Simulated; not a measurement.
# Ag2F24Bi2Ba2Cr2, RPBE: a self-consistent calculation at fixed positions

Program: an electronic-structure code (development build), plane waves with its own PAW datasets. The cell is a stack of two films. It was generated, and needn't be a real material.

## Input

Lengths are in Å, energies in eV and positions fractional. Keys for the starting density, mixing and convergence are left out.

```yaml
crystal:
  lattice:
    - [5.06949, -0.020867, 0.049834]
    - [-0.587082, -4.797351, -0.069385]
    - [0.203252, 0.260555, 20.641582]
  atoms:
    - { symbol: Ag, position: [0.791098, 0.267781, 0.029488] }
    - { symbol: Ag, position: [0.668328, 0.172156, 0.287568] }
    - { symbol: F, position: [0.956465, 0.840159, 0.099219] }
    - { symbol: F, position: [0.842367, 0.736471, 0.354276] }
    - { symbol: F, position: [0.342112, 0.521592, 0.086635] }
    - { symbol: F, position: [0.262527, 0.435364, 0.332081] }
    - { symbol: F, position: [0.986534, 0.420934, 0.177339] }
    - { symbol: F, position: [0.877251, 0.32858, 0.432303] }
    - { symbol: F, position: [0.466772, 0.593995, 0.208065] }
    - { symbol: F, position: [0.349257, 0.470642, 0.45866] }
    - { symbol: F, position: [0.103413, 0.90287, 0.227068] }
    - { symbol: F, position: [0.990199, 0.766702, 0.474105] }
    - { symbol: F, position: [0.423071, 0.974466, 0.124581] }
    - { symbol: F, position: [0.328291, 0.904053, 0.385042] }
    - { symbol: Bi, position: [0.237797, 0.694905, 0.152909] }
    - { symbol: Bi, position: [0.096271, 0.608178, 0.404204] }
    - { symbol: Ba, position: [0.31516, 0.904113, 0.720022] }
    - { symbol: Ba, position: [0.168687, 0.753174, 0.959412] }
    - { symbol: F, position: [0.168456, 0.764414, 0.583443] }
    - { symbol: F, position: [0.976795, 0.577098, 0.815517] }
    - { symbol: F, position: [0.124873, 0.323418, 0.666642] }
    - { symbol: F, position: [0.948966, 0.167993, 0.900317] }
    - { symbol: F, position: [0.722013, 0.688846, 0.671002] }
    - { symbol: F, position: [0.583498, 0.540848, 0.897394] }
    - { symbol: F, position: [0.598049, 0.188766, 0.634263] }
    - { symbol: F, position: [0.445933, 0.022671, 0.863525] }
    - { symbol: F, position: [0.038445, 0.252392, 0.555086] }
    - { symbol: F, position: [0.884603, 0.107352, 0.777803] }
    - { symbol: F, position: [0.665861, 0.648156, 0.55348] }
    - { symbol: F, position: [0.525146, 0.46941, 0.779747] }
    - { symbol: Cr, position: [0.897317, 0.478354, 0.612557] }
    - { symbol: Cr, position: [0.735844, 0.327865, 0.839528] }
kpoints:
  mp_grid: { grid: [4, 4, 1], shift: [0.5, 0.5, 0.5] }
magnetization:
  spin_polarized: false
scf:
  occupations: { method: fermi_dirac }
  lower_state_search: "off"
hamiltonian:
  pseudopotentials: { kind: paw }
  xc: rpbe
basis:
  ecutwfc: 420
```

## Result

- Free energy: -78143.2740 eV per cell, -2441.9773 eV per atom (its zero depends on the PAW datasets)
- Energy extrapolated to zero smearing: -78142.9424 eV per cell
- Valence electrons: 284
- k-points at the start of the run: 8
- Spin: not polarised

Electrons near each atom are the smooth valence density's integral over a sphere (radii in Å: Ag 1.40, F 0.96, Bi 1.40, Ba 1.40, Cr 1.40). The spheres may overlap, only waves up to 11 Å⁻¹ are summed, and the values aren't ionic charges.

| Atom | Electrons |
|---|---|
| Ag 1 | 17.84 |
| Ag 2 | 17.60 |
| F 3 | 6.74 |
| F 4 | 6.83 |
| F 5 | 6.99 |
| F 6 | 6.78 |
| F 7 | 6.84 |
| F 8 | 6.89 |
| F 9 | 6.89 |
| F 10 | 6.75 |
| F 11 | 6.74 |
| F 12 | 6.94 |
| F 13 | 7.02 |
| F 14 | 6.86 |
| Bi 15 | 15.80 |
| Bi 16 | 15.36 |
| Ba 17 | 7.33 |
| Ba 18 | 7.30 |
| F 19 | 6.59 |
| F 20 | 6.77 |
| F 21 | 6.71 |
| F 22 | 6.70 |
| F 23 | 6.71 |
| F 24 | 6.75 |
| F 25 | 6.65 |
| F 26 | 6.70 |
| F 27 | 6.59 |
| F 28 | 6.72 |
| F 29 | 6.52 |
| F 30 | 6.72 |
| Cr 31 | 14.46 |
| Cr 32 | 15.32 |

Long-wave Fourier components of the smooth valence density, as its integral over the cell times exp(-iG·r), in electrons:

| h k l | d, Å | Re | Im |
|---|---|---|---|
| 0 0 1 | 20.633 | -5.39 | -4.83 |
| 0 0 2 | 10.317 | -10.2 | -1.81 |
| 0 0 3 | 6.878 | -8.52 | -4.74 |
| 0 0 4 | 5.158 | -42.0 | -11.8 |
| 1 0 0 | 5.034 | 28.1 | 14.0 |
| 1 0 1 | 4.909 | -43.6 | 9.34 |
| 1 0 -1 | 4.872 | 10.3 | 7.45 |
| 0 1 0 | 4.798 | -39.7 | -3.92 |
| 0 1 -1 | 4.701 | -3.94 | -7.84 |
| 0 1 1 | 4.647 | 35.2 | -20.8 |
| 1 0 2 | 4.554 | 9.66 | -7.85 |
| 1 0 -2 | 4.495 | 35.3 | 3.93 |
| 0 1 -2 | 4.395 | -27.1 | 2.79 |
| 0 1 2 | 4.308 | 2.77 | 8.38 |

This state isn't known to be the ground state.
